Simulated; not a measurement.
# Sb2Mn2Eu, r2SCAN: a self-consistent calculation at fixed positions

Program: an electronic-structure code (development build), plane waves with its own PAW datasets. The cell is strained, with displaced atoms. It was generated, and needn't be a real material.

## Input

Lengths are in Å, energies in eV and positions fractional. Keys for the starting density, mixing and convergence are left out.

```yaml
crystal:
  lattice:
    - [4.419202, -0.008845, 0.005139]
    - [-2.217261, 3.820067, 0.000917]
    - [0.008613, 0.006747, 7.391371]
  atoms:
    - { symbol: Sb, position: [0.32547, 0.732748, 0.233418] }
    - { symbol: Sb, position: [0.526594, 0.19279, 0.751487] }
    - { symbol: Mn, position: [0.267066, 0.638717, 0.608812] }
    - { symbol: Mn, position: [0.628601, 0.349662, 0.403334] }
    - { symbol: Eu, position: [0.916666, 0.935181, 0.024686] }
kpoints:
  mp_grid: { grid: [5, 5, 3], shift: [0.0, 0.0, 0.0] }
magnetization:
  spin_polarized: false
scf:
  occupations: { method: fermi_dirac, width: 0.1344 }
  lower_state_search: standard
hamiltonian:
  pseudopotentials: { kind: paw }
  xc: r2scan
basis:
  ecutwfc: 500
```

## Result

- Free energy: -29576.0804 eV per cell, -5915.2161 eV per atom (its zero depends on the PAW datasets)
- Energy extrapolated to zero smearing: -29575.7315 eV per cell
- Valence electrons: 77
- k-points at the start of the run: 38
- Spin: not polarised

Electrons near each atom are the smooth valence density's integral over a sphere (radii in Å: Sb 1.40, Mn 1.40, Eu 1.40). The spheres may overlap, only waves up to 11 Å⁻¹ are summed, and the values aren't ionic charges.

| Atom | Electrons |
|---|---|
| Sb 1 | 13.34 |
| Sb 2 | 13.32 |
| Mn 3 | 14.27 |
| Mn 4 | 14.16 |
| Eu 5 | 14.81 |

Long-wave Fourier components of the smooth valence density, as its integral over the cell times exp(-iG·r), in electrons:

| h k l | d, Å | Re | Im |
|---|---|---|---|
| 0 0 1 | 7.391 | -5.92 | -1.42 |
| 1 -1 0 | 3.831 | -13.0 | -5.10 |
| 1 0 0 | 3.818 | -14.7 | -5.10 |
| 0 1 0 | 3.816 | -1.28 | 4.73 |
| 0 0 2 | 3.696 | -3.39 | -5.95 |
| 1 -1 1 | 3.403 | 19.8 | 2.31 |
| 1 -1 -1 | 3.400 | 14.4 | 6.63 |
| 1 0 1 | 3.396 | 17.9 | 3.31 |
| 0 1 1 | 3.393 | 29.4 | 8.09 |
| 0 1 -1 | 3.388 | 11.4 | 3.69 |
| 1 0 -1 | 3.388 | 13.5 | 9.26 |
| 1 -1 2 | 2.661 | 33.6 | 5.29 |
| 1 0 2 | 2.659 | 0.07 | 3.39 |
| 1 -1 -2 | 2.658 | -0.17 | -1.91 |

This state isn't known to be the ground state.
